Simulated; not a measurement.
# Al2H8Na2, PBE: a self-consistent calculation at fixed positions

Program: an electronic-structure code (development build), plane waves with its own PAW datasets. The cell is disordered. It was generated, and needn't be a real material.

## Input

Lengths are in Å, energies in eV and positions fractional. Keys for the starting density, mixing and convergence are left out.

```yaml
crystal:
  lattice:
    - [5.692067, 0.076098, -0.372409]
    - [-0.676408, 5.227086, -1.842584]
    - [0.096721, 0.245162, 5.0313]
  atoms:
    - { symbol: Al, position: [0.539072, 0.259443, 0.378445] }
    - { symbol: Al, position: [0.925849, 0.524555, 0.738583] }
    - { symbol: H, position: [0.310061, 0.331257, 0.867054] }
    - { symbol: H, position: [0.902185, 0.41526, 0.130277] }
    - { symbol: H, position: [0.559892, 0.317623, 0.807157] }
    - { symbol: H, position: [0.712418, 0.124746, 0.705466] }
    - { symbol: H, position: [0.898973, 0.917196, 0.016066] }
    - { symbol: H, position: [0.149257, 0.468219, 0.065758] }
    - { symbol: H, position: [0.675205, 0.041634, 0.958468] }
    - { symbol: H, position: [0.259194, 0.825511, 0.878178] }
    - { symbol: Na, position: [0.082826, 0.979647, 0.512565] }
    - { symbol: Na, position: [0.550651, 0.705034, 0.170458] }
kpoints:
  mp_grid: { grid: [3, 4, 4], shift: [0.5, 0.0, 0.0] }
magnetization:
  spin_polarized: false
scf:
  occupations: { method: fermi_dirac }
  lower_state_search: "off"
hamiltonian:
  pseudopotentials: { kind: paw }
  xc: pbe
basis:
  ecutwfc: 420
```

## Result

- Free energy: -4166.8902 eV per cell, -347.2409 eV per atom (its zero depends on the PAW datasets)
- Energy extrapolated to zero smearing: -4166.8513 eV per cell
- Valence electrons: 32
- k-points at the start of the run: 26
- Spin: not polarised

Electrons near each atom are the smooth valence density's integral over a sphere (radii in Å: Al 1.40, H 0.66, Na 1.40). The spheres may overlap, only waves up to 11 Å⁻¹ are summed, and the values aren't ionic charges.

| Atom | Electrons |
|---|---|
| Al 1 | 1.75 |
| Al 2 | 1.72 |
| H 3 | 0.52 |
| H 4 | 0.53 |
| H 5 | 0.55 |
| H 6 | 0.56 |
| H 7 | 0.54 |
| H 8 | 0.53 |
| H 9 | 0.50 |
| H 10 | 0.55 |
| Na 11 | 8.23 |
| Na 12 | 8.30 |

Long-wave Fourier components of the smooth valence density, as the integral over the cell of the density times exp(-iG·r), in electrons:

| h k l | d, Å | Re | Im |
|---|---|---|---|
| 1 0 0 | 5.668 | -0.69 | 0.40 |
| 0 1 0 | 5.321 | 4.07 | 5.34 |
| 0 0 1 | 4.814 | -0.81 | -3.59 |
| 0 1 -1 | 4.237 | -14.2 | 0.80 |
| 1 -1 0 | 4.098 | 7.44 | 0.54 |
| 1 0 -1 | 3.810 | -10.3 | -2.04 |
| 1 1 0 | 3.692 | 6.25 | -6.77 |
| 1 0 1 | 3.543 | -5.98 | 9.79 |
| 1 -1 1 | 3.424 | 2.04 | 4.50 |
| 1 1 -1 | 3.364 | -0.10 | -1.08 |
| 0 1 1 | 3.143 | -1.58 | 5.22 |
| 1 -1 -1 | 2.886 | -9.02 | 10.4 |
| 2 0 0 | 2.834 | 7.54 | -9.34 |
| 0 2 -1 | 2.683 | -4.70 | -5.70 |

This state isn't known to be the ground state.
